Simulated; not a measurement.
# BiAgCs2Br6, LDA with spin-orbit coupling: a self-consistent calculation at fixed positions

Program: an electronic-structure code (development build), plane waves with its own PAW datasets. The cell is strained, with displaced atoms. It was generated, and needn't be a real material.

## Input

Lengths are in Å, energies in eV and positions fractional. Keys for the starting density, mixing and convergence are left out.

```yaml
crystal:
  lattice:
    - [-0.052551, 5.533478, 5.472694]
    - [5.554817, -0.069617, 5.48976]
    - [5.510863, 5.506591, -0.025664]
  atoms:
    - { symbol: Bi, position: [0.001744, 0.993981, 0.990457] }
    - { symbol: Ag, position: [0.537906, 0.474733, 0.495365] }
    - { symbol: Cs, position: [0.253939, 0.241406, 0.272661] }
    - { symbol: Cs, position: [0.742699, 0.745912, 0.74409] }
    - { symbol: Br, position: [0.259572, 0.768635, 0.223637] }
    - { symbol: Br, position: [0.235083, 0.756129, 0.736171] }
    - { symbol: Br, position: [0.727813, 0.249724, 0.732884] }
    - { symbol: Br, position: [0.767153, 0.248735, 0.250379] }
    - { symbol: Br, position: [0.239242, 0.256847, 0.748343] }
    - { symbol: Br, position: [0.747489, 0.763, 0.249108] }
kpoints:
  mp_grid: { grid: [3, 3, 3], shift: [0.0, 0.5, 0.0] }
magnetization:
  noncollinear: true
  spin_orbit: true
scf:
  occupations: { method: fermi_dirac, width: 0.0434 }
hamiltonian:
  pseudopotentials: { kind: paw_fr }
  xc: lda
basis:
  ecutwfc: 420
```

## Result

- Free energy: -46779.6900 eV per cell, -4677.9690 eV per atom (its zero depends on the PAW datasets)
- Energy extrapolated to zero smearing: -46779.6900 eV per cell
- Valence electrons: 94
- k-points at the start of the run: 14
- Spin: spinor wavefunctions, with every site's spin moment under 0.01 μB

Electrons near each atom are the smooth valence density's integral over a sphere (radii in Å: Bi 1.40, Ag 1.40, Cs 1.40, Br 1.40). The spheres may overlap, only waves up to 11 Å⁻¹ are summed, and the values aren't ionic charges.

| Atom | Electrons |
|---|---|
| Bi 1 | 12.77 |
| Ag 2 | 18.06 |
| Cs 3 | 6.65 |
| Cs 4 | 6.65 |
| Br 5 | 6.05 |
| Br 6 | 6.06 |
| Br 7 | 6.16 |
| Br 8 | 6.09 |
| Br 9 | 6.07 |
| Br 10 | 6.10 |

Long-wave Fourier components of the smooth valence density, as its integral over the cell times exp(-iG·r), in electrons:

| h k l | d, Å | Re | Im |
|---|---|---|---|
| 0 1 0 | 6.442 | -2.97 | -2.35 |
| 1 0 0 | 6.415 | -4.24 | 3.86 |
| 0 0 1 | 6.375 | -6.01 | 0.36 |
| 1 1 1 | 6.335 | -5.47 | 1.69 |
| 0 1 1 | 5.559 | 26.6 | 4.40 |
| 1 0 1 | 5.554 | 26.7 | -3.33 |
| 1 1 0 | 5.494 | 26.7 | -1.84 |
| 1 -1 0 | 3.963 | 24.3 | -6.51 |
| 0 1 -1 | 3.921 | 25.2 | 4.26 |
| 1 0 -1 | 3.911 | 24.5 | -4.69 |
| 1 2 1 | 3.904 | 24.8 | 4.25 |
| 1 1 2 | 3.895 | 25.2 | -2.02 |
| 2 1 1 | 3.891 | 24.5 | -4.79 |
| 1 -1 1 | 3.369 | -3.80 | 5.17 |

This state isn't known to be the ground state.
